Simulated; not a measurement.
# Pt2Cs2Br6, r2SCAN: a self-consistent calculation at fixed positions

Program: an electronic-structure code (development build), plane waves with its own PAW datasets. The cell is a known structure type with other elements put in, then strained and with its atoms displaced. It was generated, and needn't be a real material.

## Input

Lengths are in Å, energies in eV and positions fractional. Keys for the starting density, mixing and convergence are left out.

```yaml
crystal:
  lattice:
    - [3.606539, 6.302532, 0.040356]
    - [-3.683987, 6.347247, 0.031265]
    - [0.007765, 0.03532, 6.310326]
  atoms:
    - { symbol: Pt, position: [0.031817, 0.971938, 0.991095] }
    - { symbol: Pt, position: [0.98837, 0.996659, 0.476157] }
    - { symbol: Cs, position: [0.336517, 0.353835, 0.759008] }
    - { symbol: Cs, position: [0.668943, 0.641484, 0.256376] }
    - { symbol: Br, position: [0.15092, 0.687469, 0.223221] }
    - { symbol: Br, position: [0.320956, 0.855336, 0.743452] }
    - { symbol: Br, position: [0.166904, 0.163531, 0.244596] }
    - { symbol: Br, position: [0.862097, 0.309308, 0.741576] }
    - { symbol: Br, position: [0.669485, 0.162842, 0.258181] }
    - { symbol: Br, position: [0.826313, 0.855806, 0.768535] }
kpoints:
  mp_grid: { grid: [3, 3, 3], shift: [0.5, 0.0, 0.5] }
magnetization:
  spin_polarized: false
scf:
  occupations: { method: fermi_dirac }
  lower_state_search: "off"
hamiltonian:
  pseudopotentials: { kind: paw }
  xc: r2scan
basis:
  ecutwfc: 500
```

## Result

- Free energy: -53209.9241 eV per cell, -5320.9924 eV per atom (its zero depends on the PAW datasets)
- Energy extrapolated to zero smearing: -53209.8108 eV per cell
- Valence electrons: 96
- k-points at the start of the run: 14
- Spin: not polarised

Electrons near each atom are the smooth valence density's integral over a sphere (radii in Å: Pt 1.40, Cs 1.40, Br 1.40). The spheres may overlap, only waves up to 11 Å⁻¹ are summed, and the values aren't ionic charges.

| Atom | Electrons |
|---|---|
| Pt 1 | 17.13 |
| Pt 2 | 16.98 |
| Cs 3 | 6.69 |
| Cs 4 | 6.69 |
| Br 5 | 6.33 |
| Br 6 | 6.24 |
| Br 7 | 6.15 |
| Br 8 | 6.16 |
| Br 9 | 6.19 |
| Br 10 | 6.19 |

Long-wave Fourier components of the smooth valence density, as its integral over the cell times exp(-iG·r), in electrons:

| h k l | d, Å | Re | Im |
|---|---|---|---|
| 0 1 0 | 6.350 | 31.9 | 2.12 |
| 1 1 0 | 6.324 | 32.6 | 0.98 |
| 0 0 1 | 6.310 | 1.24 | -1.42 |
| 1 0 0 | 6.283 | 31.8 | -2.16 |
| 1 1 1 | 4.492 | -1.64 | -1.34 |
| 0 1 1 | 4.484 | 1.11 | 2.80 |
| 1 0 1 | 4.470 | 2.80 | -5.84 |
| 0 1 -1 | 4.468 | -1.50 | 3.39 |
| 1 1 -1 | 4.442 | 1.44 | 1.40 |
| 1 0 -1 | 4.435 | -1.46 | -3.68 |
| 1 2 0 | 3.669 | 25.2 | 3.81 |
| 1 -1 0 | 3.645 | 24.9 | -3.93 |
| 2 1 0 | 3.631 | 24.8 | -1.27 |
| 1 2 1 | 3.184 | 1.70 | -0.51 |

This state isn't known to be the ground state.
